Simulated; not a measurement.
# CaVO3, a composed functional: a self-consistent calculation at fixed positions

Program: an electronic-structure code (development build), plane waves with its own PAW datasets. The cell is a known structure type with other elements put in, at an estimated volume. It was generated, and needn't be a real material.

## Input

Lengths are in Å, energies in eV and positions fractional. Keys for the starting density, mixing and convergence are left out.

```yaml
crystal:
  lattice:
    - [3.95193691, 0.0, 0.0]
    - [0.0, 3.95193691, 0.0]
    - [0.0, 0.0, 3.95193691]
  atoms:
    - { symbol: Ca, position: [0.0, 0.0, 0.0] }
    - { symbol: V, position: [0.5, 0.5, 0.5] }
    - { symbol: O, position: [0.5, 0.5, 0.0] }
    - { symbol: O, position: [0.0, 0.5, 0.5] }
    - { symbol: O, position: [0.5, 0.0, 0.5] }
kpoints:
  mp_grid: { grid: [5, 5, 5], shift: [0.0, 0.0, 0.0] }
magnetization:
  spin_polarized: false
scf:
  occupations: { method: gaussian, width: 0.0665 }
  lower_state_search: "off"
hamiltonian:
  pseudopotentials: { kind: paw }
  xc:
    exchange: { pbe: { weight: 1.0, kappa: 1.257, mu: 0.1199 } }
    correlation: lda
basis:
  ecutwfc: 420
```

## Result

- Free energy: -6425.4852 eV per cell, -1285.0970 eV per atom (its zero depends on the PAW datasets)
- Energy extrapolated to zero smearing: -6425.4799 eV per cell
- Valence electrons: 41
- k-points at the start of the run: 10
- Spin: not polarised

Electrons near each atom are the smooth valence density's integral over a sphere (radii in Å: Ca 1.40, V 1.40, O 0.95). The spheres may overlap, only waves up to 11 Å⁻¹ are summed, and the values aren't ionic charges.

| Atom | Electrons |
|---|---|
| Ca 1 | 8.28 |
| V 2 | 12.97 |
| O 3 | 5.68 |
| O 4 | 5.68 |
| O 5 | 5.68 |

Long-wave Fourier components of the smooth valence density, as the integral over the cell of the density times exp(-iG·r), in electrons:

| h k l | d, Å | Re | Im |
|---|---|---|---|
| 0 0 1 | 3.952 | -8.03 | 0.00 |
| 0 1 0 | 3.952 | -8.03 | 0.00 |
| 1 0 0 | 3.952 | -8.03 | 0.00 |
| 0 1 1 | 2.794 | 8.71 | 0.00 |
| 0 1 -1 | 2.794 | 8.71 | 0.00 |
| 1 0 1 | 2.794 | 8.71 | 0.00 |
| 1 0 -1 | 2.794 | 8.71 | 0.00 |
| 1 1 0 | 2.794 | 8.71 | 0.00 |
| 1 -1 0 | 2.794 | 8.71 | 0.00 |
| 1 1 1 | 2.282 | 8.47 | 0.00 |
| 1 1 -1 | 2.282 | 8.47 | 0.00 |
| 1 -1 1 | 2.282 | 8.47 | 0.00 |
| 1 -1 -1 | 2.282 | 8.47 | 0.00 |
| 0 0 2 | 1.976 | 18.0 | 0.00 |

This state isn't known to be the ground state.
